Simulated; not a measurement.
# Br4Te4Cd6, a composed functional: a self-consistent calculation at fixed positions

Program: an electronic-structure code (development build), plane waves with its own PAW datasets. The cell is a known structure type with other elements put in, at an estimated volume. It was generated, and needn't be a real material.

## Input

Lengths are in Å, energies in eV and positions fractional. Keys for the starting density, mixing and convergence are left out.

```yaml
crystal:
  lattice:
    - [-4.705212, 4.705212, 4.705212]
    - [4.705212, -4.705212, 4.705212]
    - [4.705212, 4.705212, -4.705212]
  atoms:
    - { symbol: Br, position: [0.05, 0.05, 0.05] }
    - { symbol: Br, position: [0.5, 0.0, 0.45] }
    - { symbol: Br, position: [0.45, 0.5, 0.0] }
    - { symbol: Br, position: [0.0, 0.45, 0.5] }
    - { symbol: Te, position: [0.56, 0.56, 0.56] }
    - { symbol: Te, position: [0.5, 0.0, 0.94] }
    - { symbol: Te, position: [0.94, 0.5, 0.0] }
    - { symbol: Te, position: [0.0, 0.94, 0.5] }
    - { symbol: Cd, position: [0.25, 0.562, 0.312] }
    - { symbol: Cd, position: [0.75, 0.938, 0.188] }
    - { symbol: Cd, position: [0.312, 0.25, 0.562] }
    - { symbol: Cd, position: [0.188, 0.75, 0.938] }
    - { symbol: Cd, position: [0.562, 0.312, 0.25] }
    - { symbol: Cd, position: [0.938, 0.188, 0.75] }
kpoints:
  mp_grid: { grid: [3, 3, 3], shift: [0.0, 0.0, 0.0] }
magnetization:
  spin_polarized: false
scf:
  occupations: { method: fermi_dirac, width: 0.0233 }
  lower_state_search: "off"
hamiltonian:
  pseudopotentials: { kind: paw }
  xc: { exchange: r2scan, correlation: pbesol }
basis:
  ecutwfc: 500
```

## Result

- Free energy: -88885.5077 eV per cell, -6348.9648 eV per atom (its zero depends on the PAW datasets)
- Energy extrapolated to zero smearing: -88885.5077 eV per cell
- Valence electrons: 212
- k-points at the start of the run: 4
- Spin: not polarised

Electrons near each atom are the smooth valence density's integral over a sphere (radii in Å: Br 1.40, Te 1.40, Cd 1.40). The spheres may overlap, only waves up to 11 Å⁻¹ are summed, and the values aren't ionic charges.

| Atom | Electrons |
|---|---|
| Br 1 | 6.11 |
| Br 2 | 6.11 |
| Br 3 | 6.11 |
| Br 4 | 6.11 |
| Te 5 | 14.24 |
| Te 6 | 14.24 |
| Te 7 | 14.24 |
| Te 8 | 14.24 |
| Cd 9 | 18.67 |
| Cd 10 | 18.67 |
| Cd 11 | 18.67 |
| Cd 12 | 18.67 |
| Cd 13 | 18.67 |
| Cd 14 | 18.67 |

Long-wave Fourier components of the smooth valence density, as its integral over the cell times exp(-iG·r), in electrons:

| h k l | d, Å | Re | Im |
|---|---|---|---|
| 0 0 1 | 6.654 | 0.00 | -13.0 |
| 0 1 0 | 6.654 | 0.00 | -13.0 |
| 0 1 -1 | 6.654 | 0.00 | 13.0 |
| 1 0 0 | 6.654 | 0.00 | -13.0 |
| 1 0 -1 | 6.654 | 0.00 | -13.0 |
| 1 -1 0 | 6.654 | 0.00 | 13.0 |
| 1 1 -1 | 4.705 | -51.7 | 0.00 |
| 1 -1 1 | 4.705 | -51.7 | 0.00 |
| 1 -1 -1 | 4.705 | -51.7 | 0.00 |
| 0 1 1 | 3.842 | 17.7 | 30.0 |
| 0 1 -2 | 3.842 | 17.7 | 30.0 |
| 0 2 -1 | 3.842 | -17.7 | 30.0 |
| 1 0 1 | 3.842 | 17.7 | 30.0 |
| 1 0 -2 | 3.842 | -17.7 | -30.0 |

This state isn't known to be the ground state.
